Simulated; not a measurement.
# H6WBa2Ir, PBE: a self-consistent calculation at fixed positions

Program: an electronic-structure code (development build), plane waves with its own PAW datasets. The cell is a known structure type with other elements put in, then strained and with its atoms displaced. It was generated, and needn't be a real material.

## Input

Lengths are in Å, energies in eV and positions fractional. Keys for the starting density, mixing and convergence are left out.

```yaml
crystal:
  lattice:
    - [-0.007512, 4.076931, 4.019266]
    - [4.066825, -0.019977, 4.031731]
    - [4.074753, 4.097324, -0.027905]
  atoms:
    - { symbol: H, position: [0.779111, 0.237348, 0.209054] }
    - { symbol: H, position: [0.204313, 0.799606, 0.280684] }
    - { symbol: H, position: [0.189307, 0.775681, 0.798309] }
    - { symbol: H, position: [0.849754, 0.156293, 0.796111] }
    - { symbol: H, position: [0.24806, 0.214848, 0.765504] }
    - { symbol: H, position: [0.748794, 0.758821, 0.265299] }
    - { symbol: W, position: [0.00543, 0.990059, 0.005546] }
    - { symbol: Ba, position: [0.265694, 0.241814, 0.264615] }
    - { symbol: Ba, position: [0.7894, 0.719475, 0.713557] }
    - { symbol: Ir, position: [0.48461, 0.501194, 0.529849] }
kpoints:
  mp_grid: { grid: [4, 4, 4], shift: [0.0, 0.0, 0.5] }
magnetization:
  spin_polarized: false
scf:
  occupations: { method: fermi_dirac, width: 0.037 }
  lower_state_search: "off"
hamiltonian:
  pseudopotentials: { kind: paw }
  xc: pbe
basis:
  ecutwfc: 420
```

## Result

- Free energy: -34311.6506 eV per cell, -3431.1651 eV per atom (its zero depends on the PAW datasets)
- Energy extrapolated to zero smearing: -34311.6224 eV per cell
- Valence electrons: 57
- k-points at the start of the run: 32
- Spin: not polarised

Electrons near each atom are the smooth valence density's integral over a sphere (radii in Å: H 0.66, W 1.40, Ba 1.40, Ir 1.40). The spheres may overlap, only waves up to 11 Å⁻¹ are summed, and the values aren't ionic charges.

| Atom | Electrons |
|---|---|
| H 1 | 0.66 |
| H 2 | 0.64 |
| H 3 | 0.70 |
| H 4 | 0.83 |
| H 5 | 0.65 |
| H 6 | 0.64 |
| W 7 | 12.81 |
| Ba 8 | 7.41 |
| Ba 9 | 7.43 |
| Ir 10 | 15.65 |

Long-wave Fourier components of the smooth valence density, as its integral over the cell times exp(-iG·r), in electrons:

| h k l | d, Å | Re | Im |
|---|---|---|---|
| 0 0 1 | 4.721 | -4.14 | 2.04 |
| 0 1 0 | 4.709 | -2.63 | 0.74 |
| 1 0 0 | 4.690 | -0.73 | -1.87 |
| 1 1 1 | 4.678 | -0.43 | 1.30 |
| 1 0 1 | 4.097 | 13.6 | -0.05 |
| 0 1 1 | 4.074 | 13.5 | -4.28 |
| 1 1 0 | 4.039 | 13.3 | 1.83 |
| 0 1 -1 | 2.891 | 21.7 | 1.95 |
| 1 1 2 | 2.889 | 21.0 | -1.90 |
| 1 -1 0 | 2.889 | 21.8 | -1.47 |
| 1 0 -1 | 2.874 | 20.9 | 1.03 |
| 1 2 1 | 2.863 | 21.1 | -0.07 |
| 2 1 1 | 2.862 | 21.5 | -0.49 |
| 1 0 2 | 2.474 | -1.23 | 1.98 |

This state isn't known to be the ground state.
